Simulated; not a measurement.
# InSe4La3, PBE: a self-consistent calculation at fixed positions

Program: an electronic-structure code (development build), plane waves with its own PAW datasets. The cell is disordered. It was generated, and needn't be a real material.

## Input

Lengths are in Å, energies in eV and positions fractional. Keys for the starting density, mixing and convergence are left out.

```yaml
crystal:
  lattice:
    - [5.768847, -0.87292, -1.879025]
    - [-0.049733, 7.859867, -0.254612]
    - [0.086045, -0.73269, 6.165154]
  atoms:
    - { symbol: In, position: [0.279639, 0.373875, 0.772167] }
    - { symbol: Se, position: [0.512383, 0.946327, 0.694263] }
    - { symbol: Se, position: [0.666901, 0.276952, 0.625678] }
    - { symbol: Se, position: [0.759858, 0.678129, 0.757948] }
    - { symbol: Se, position: [0.260498, 0.27866, 0.29029] }
    - { symbol: La, position: [0.310235, 0.787178, 0.086297] }
    - { symbol: La, position: [0.94799, 0.96996, 0.464858] }
    - { symbol: La, position: [0.795642, 0.466622, 0.217763] }
kpoints:
  mp_grid: { grid: [3, 3, 3], shift: [0.0, 0.5, 0.0] }
magnetization:
  spin_polarized: false
scf:
  occupations: { method: fermi_dirac }
  lower_state_search: "off"
hamiltonian:
  pseudopotentials: { kind: paw }
  xc: pbe
basis:
  ecutwfc: 420
```

## Result

- Free energy: -46228.9724 eV per cell, -5778.6216 eV per atom (its zero depends on the PAW datasets)
- Energy extrapolated to zero smearing: -46228.8184 eV per cell
- Valence electrons: 110
- k-points at the start of the run: 14
- Spin: not polarised

Electrons near each atom are the smooth valence density's integral over a sphere (radii in Å: In 1.40, Se 1.40, La 1.40). The spheres may overlap, only waves up to 11 Å⁻¹ are summed, and the values aren't ionic charges.

| Atom | Electrons |
|---|---|
| In 1 | 11.35 |
| Se 2 | 14.85 |
| Se 3 | 14.89 |
| Se 4 | 14.83 |
| Se 5 | 14.88 |
| La 6 | 8.10 |
| La 7 | 8.12 |
| La 8 | 8.08 |

Long-wave Fourier components of the smooth valence density, as its integral over the cell times exp(-iG·r), in electrons:

| h k l | d, Å | Re | Im |
|---|---|---|---|
| 0 1 0 | 7.635 | -3.77 | -10.8 |
| 0 0 1 | 5.853 | -15.7 | 21.3 |
| 1 0 0 | 5.788 | -16.5 | 5.52 |
| 0 1 -1 | 5.164 | -0.32 | 11.2 |
| 1 -1 0 | 5.099 | 7.80 | -6.96 |
| 1 0 -1 | 4.925 | 23.6 | 7.43 |
| 0 1 1 | 4.257 | -19.5 | 17.9 |
| 1 1 0 | 4.243 | -20.6 | 0.49 |
| 1 1 -1 | 4.149 | 3.37 | 2.41 |
| 1 -1 -1 | 4.128 | -0.83 | 10.0 |
| 0 2 0 | 3.817 | -16.5 | 22.3 |
| 1 -1 1 | 3.613 | -1.62 | -4.36 |
| 1 0 1 | 3.607 | -18.6 | -27.2 |
| 0 2 -1 | 3.533 | 0.81 | -6.25 |

This state isn't known to be the ground state.
